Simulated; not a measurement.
# AsPdHf, PBE +U: a self-consistent calculation at fixed positions

Program: an electronic-structure code (development build), plane waves with its own PAW datasets. The cell is a known structure type with other elements put in, then strained and with its atoms displaced. It was generated, and needn't be a real material.

## Input

Lengths are in Å, energies in eV and positions fractional. Keys for the starting density, mixing and convergence are left out.

```yaml
crystal:
  lattice:
    - [1.893856, 3.281834, 0.007148]
    - [-1.897328, 3.283838, 0.007395]
    - [-0.000401, 0.013615, 6.148479]
  atoms:
    - { symbol: As, position: [0.361422, 0.306334, 0.218283] }
    - { symbol: Pd, position: [0.234566, 0.392183, 0.631791] }
    - { symbol: Hf, position: [0.998249, 0.983449, 0.05316] }
kpoints:
  mp_grid: { grid: [6, 6, 3], shift: [0.0, 0.5, 0.5] }
magnetization:
  spin_polarized: true
scf:
  occupations: { method: fermi_dirac, width: 0.1186 }
hamiltonian:
  pseudopotentials: { kind: paw }
  xc: pbe
  hubbard:
    projectors: all-electron-ortho-atomic
    sites: [{ species: Pd, l: d, u_eff: 0.62 }]
basis:
  ecutwfc: 420
```

## Result

- Free energy: -27549.1010 eV per cell, -9183.0337 eV per atom (its zero depends on the PAW datasets)
- Energy extrapolated to zero smearing: -27549.0578 eV per cell
- Valence electrons: 59
- k-points at the start of the run: 54
- Spin: collinear, with every site's spin moment under 0.01 μB

Electrons near each atom are the smooth valence density's integral over a sphere (radii in Å: As 1.40, Pd 1.40, Hf 1.40). The spheres may overlap, only waves up to 11 Å⁻¹ are summed, and the values aren't ionic charges.

| Atom | Electrons |
|---|---|
| As 1 | 14.68 |
| Pd 2 | 16.97 |
| Hf 3 | 24.14 |

Eigenvalues of the Hubbard occupation matrices (spin up; spin down):

- Pd 2 4d: 0.90 0.94 0.96 0.97 0.97; 0.90 0.94 0.96 0.97 0.97

Long-wave Fourier components of the smooth valence density, as its integral over the cell times exp(-iG·r), in electrons:

| h k l | d, Å | Re | Im |
|---|---|---|---|
| 0 0 1 | 6.148 | 13.6 | -8.91 |
| 0 1 0 | 3.285 | 4.79 | -16.0 |
| 1 1 0 | 3.283 | 4.20 | 20.3 |
| 1 0 0 | 3.282 | 12.6 | -20.4 |
| 0 0 2 | 3.074 | 3.30 | -27.0 |
| 1 1 1 | 2.901 | 23.4 | -8.48 |
| 0 1 1 | 2.900 | 17.9 | -4.16 |
| 1 0 1 | 2.898 | 15.0 | 7.67 |
| 0 1 -1 | 2.894 | 24.4 | 13.2 |
| 1 0 -1 | 2.893 | 12.9 | 4.76 |
| 1 1 -1 | 2.891 | 17.1 | 4.75 |
| 1 1 2 | 2.249 | 25.0 | -6.58 |
| 0 1 2 | 2.247 | 6.35 | 7.80 |
| 1 0 2 | 2.246 | 4.55 | -0.91 |

This state isn't known to be the ground state.
